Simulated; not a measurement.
# Li2Mn2O4, PBE +U with spin-orbit coupling: a self-consistent calculation at fixed positions

Program: an electronic-structure code (development build), plane waves with its own PAW datasets. The cell is strained, with displaced atoms. It was generated, and needn't be a real material.

## Input

Lengths are in Å, energies in eV and positions fractional. Keys for the starting density, mixing and convergence are left out.

```yaml
crystal:
  lattice:
    - [2.853892, 0.016566, 0.024133]
    - [0.026862, 4.648461, 0.0639]
    - [0.049426, 0.080711, 5.813249]
  atoms:
    - { symbol: Li, position: [0.257209, 0.251935, 0.13439] }
    - { symbol: Li, position: [0.763117, 0.751508, 0.87575] }
    - { symbol: Mn, position: [0.246647, 0.238997, 0.644039], spin: 4.5, spin_axis: [0.99995, 0.0058, 0.00846] }
    - { symbol: Mn, position: [0.737891, 0.760409, 0.364862], spin: 4.5, spin_axis: [0.99995, 0.0058, 0.00846] }
    - { symbol: O, position: [0.277669, 0.740367, 0.138881] }
    - { symbol: O, position: [0.767054, 0.258414, 0.854351] }
    - { symbol: O, position: [0.24908, 0.745815, 0.601493] }
    - { symbol: O, position: [0.773936, 0.245798, 0.389699] }
kpoints:
  mp_grid: { grid: [6, 4, 3], shift: [0.5, 0.0, 0.0] }
magnetization:
  noncollinear: true
  spin_orbit: true
scf:
  occupations: { method: fermi_dirac }
hamiltonian:
  pseudopotentials: { kind: paw_fr }
  xc: pbe
  hubbard:
    projectors: all-electron-ortho-atomic
    sites: [{ species: Mn, l: d, u_eff: 5.69 }]
basis:
  ecutwfc: 420
```

## Result

- Free energy: -10476.9577 eV per cell, -1309.6197 eV per atom (its zero depends on the PAW datasets)
- Energy extrapolated to zero smearing: -10476.9572 eV per cell
- Valence electrons: 60
- k-points at the start of the run: 72
- Spin: spinor wavefunctions
- Total spin moment of the cell: about (0.1, 0.0, 0.1) μB

Electrons near each atom are the smooth valence density's integral over a sphere (radii in Å: Li 1.40, Mn 1.40, O 0.95). The spheres may overlap, only waves up to 11 Å⁻¹ are summed, and the values aren't ionic charges. The spin moments are the program's own, under a smooth weight round each atom that overlaps its neighbours', so an atom can show some of a neighbour's spin and they needn't add up to the total.

| Atom | Electrons | Spin moment (x, y, z), μB |
|---|---|---|
| Li 1 | 3.19 | 0.00, 0.02, 0.00 |
| Li 2 | 3.16 | 0.00, -0.02, 0.00 |
| Mn 3 | 14.91 | 0.05, -3.66, 0.18 |
| Mn 4 | 14.87 | 0.06, 3.66, -0.08 |
| O 5 | 5.71 | 0.00, 0.29, -0.01 |
| O 6 | 5.75 | 0.01, -0.39, 0.02 |
| O 7 | 5.73 | 0.01, 0.09, 0.00 |
| O 8 | 5.70 | 0.01, 0.01, 0.00 |

Eigenvalues of the Hubbard occupation matrices (spin and orbital together):

- Mn 3 3d: 0.05 0.07 0.08 0.11 0.24 0.53 0.99 1.00 1.00 1.00
- Mn 4 3d: 0.05 0.06 0.07 0.11 0.24 0.53 0.99 1.00 1.00 1.00

Long-wave Fourier components of the smooth valence density, as its integral over the cell times exp(-iG·r), in electrons:

| h k l | d, Å | Re | Im |
|---|---|---|---|
| 0 0 1 | 5.811 | -15.2 | 0.24 |
| 0 1 0 | 4.647 | 1.03 | 0.00 |
| 0 1 1 | 3.679 | 14.6 | -0.43 |
| 0 1 -1 | 3.582 | -17.1 | -0.33 |
| 0 0 2 | 2.905 | -3.66 | 0.25 |
| 1 0 0 | 2.853 | -0.08 | -0.04 |
| 1 0 1 | 2.578 | 10.2 | 1.12 |
| 1 0 -1 | 2.545 | -10.6 | -1.57 |
| 0 1 2 | 2.495 | -6.02 | 2.22 |
| 1 1 0 | 2.444 | -5.85 | -2.07 |
| 0 1 -2 | 2.434 | 5.79 | 1.69 |
| 1 -1 0 | 2.420 | 5.88 | 2.51 |
| 0 2 0 | 2.324 | -34.7 | -0.43 |
| 1 1 1 | 2.276 | 7.70 | 0.08 |

This state isn't known to be the ground state.
